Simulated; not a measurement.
# Ca2Ir2O6, PBE: a self-consistent calculation at fixed positions

Program: an electronic-structure code (development build), plane waves with its own PAW datasets. The cell is strained, with displaced atoms. It was generated, and needn't be a real material.

## Input

Lengths are in Å, energies in eV and positions fractional. Keys for the starting density, mixing and convergence are left out.

```yaml
crystal:
  lattice:
    - [3.162259, 0.024121, 0.015645]
    - [1.543324, -4.988711, 0.000428]
    - [-0.036298, -0.010946, -7.208403]
  atoms:
    - { symbol: Ca, position: [0.748747, 0.499024, 0.742987] }
    - { symbol: Ca, position: [0.246108, 0.490235, 0.249818] }
    - { symbol: Ir, position: [0.00447, 0.010142, 0.994235] }
    - { symbol: Ir, position: [0.019843, 0.006895, 0.494714] }
    - { symbol: O, position: [0.060798, 0.852303, 0.755205] }
    - { symbol: O, position: [0.920736, 0.150872, 0.247772] }
    - { symbol: O, position: [0.347984, 0.276919, 0.549238] }
    - { symbol: O, position: [0.606225, 0.73339, 0.062273] }
    - { symbol: O, position: [0.630926, 0.72826, 0.443933] }
    - { symbol: O, position: [0.35138, 0.278807, 0.937973] }
kpoints:
  mp_grid: { grid: [6, 4, 3], shift: [0.5, 0.5, 0.0] }
magnetization:
  spin_polarized: false
scf:
  occupations: { method: fermi_dirac }
  lower_state_search: "off"
hamiltonian:
  pseudopotentials: { kind: paw }
  xc: pbe
basis:
  ecutwfc: 420
```

## Result

- Free energy: -30910.1828 eV per cell, -3091.0183 eV per atom (its zero depends on the PAW datasets)
- Energy extrapolated to zero smearing: -30910.0853 eV per cell
- Valence electrons: 90
- k-points at the start of the run: 36
- Spin: not polarised

Electrons near each atom are the smooth valence density's integral over a sphere (radii in Å: Ca 1.40, Ir 1.40, O 0.95). The spheres may overlap, only waves up to 11 Å⁻¹ are summed, and the values aren't ionic charges.

| Atom | Electrons |
|---|---|
| Ca 1 | 8.68 |
| Ca 2 | 8.69 |
| Ir 3 | 16.31 |
| Ir 4 | 16.24 |
| O 5 | 5.76 |
| O 6 | 5.79 |
| O 7 | 5.67 |
| O 8 | 5.63 |
| O 9 | 5.64 |
| O 10 | 5.66 |

Long-wave Fourier components of the smooth valence density, as its integral over the cell times exp(-iG·r), in electrons:

| h k l | d, Å | Re | Im |
|---|---|---|---|
| 0 0 1 | 7.208 | -0.35 | -0.21 |
| 0 1 0 | 5.000 | 14.9 | -1.93 |
| 0 1 1 | 4.114 | -0.87 | -0.13 |
| 0 1 -1 | 4.103 | 1.96 | -0.02 |
| 0 0 2 | 3.604 | 14.7 | 1.49 |
| 1 0 0 | 3.028 | 16.0 | -2.23 |
| 1 1 0 | 3.002 | 15.4 | -3.02 |
| 0 1 2 | 2.928 | 23.4 | 0.95 |
| 0 1 -2 | 2.920 | 22.3 | -2.49 |
| 1 0 -1 | 2.802 | 2.48 | -0.38 |
| 1 0 1 | 2.781 | -2.71 | 0.92 |
| 1 1 -1 | 2.780 | -1.03 | 0.61 |
| 1 1 1 | 2.763 | 2.72 | 0.86 |
| 0 2 0 | 2.500 | 8.19 | -0.22 |

This state isn't known to be the ground state.
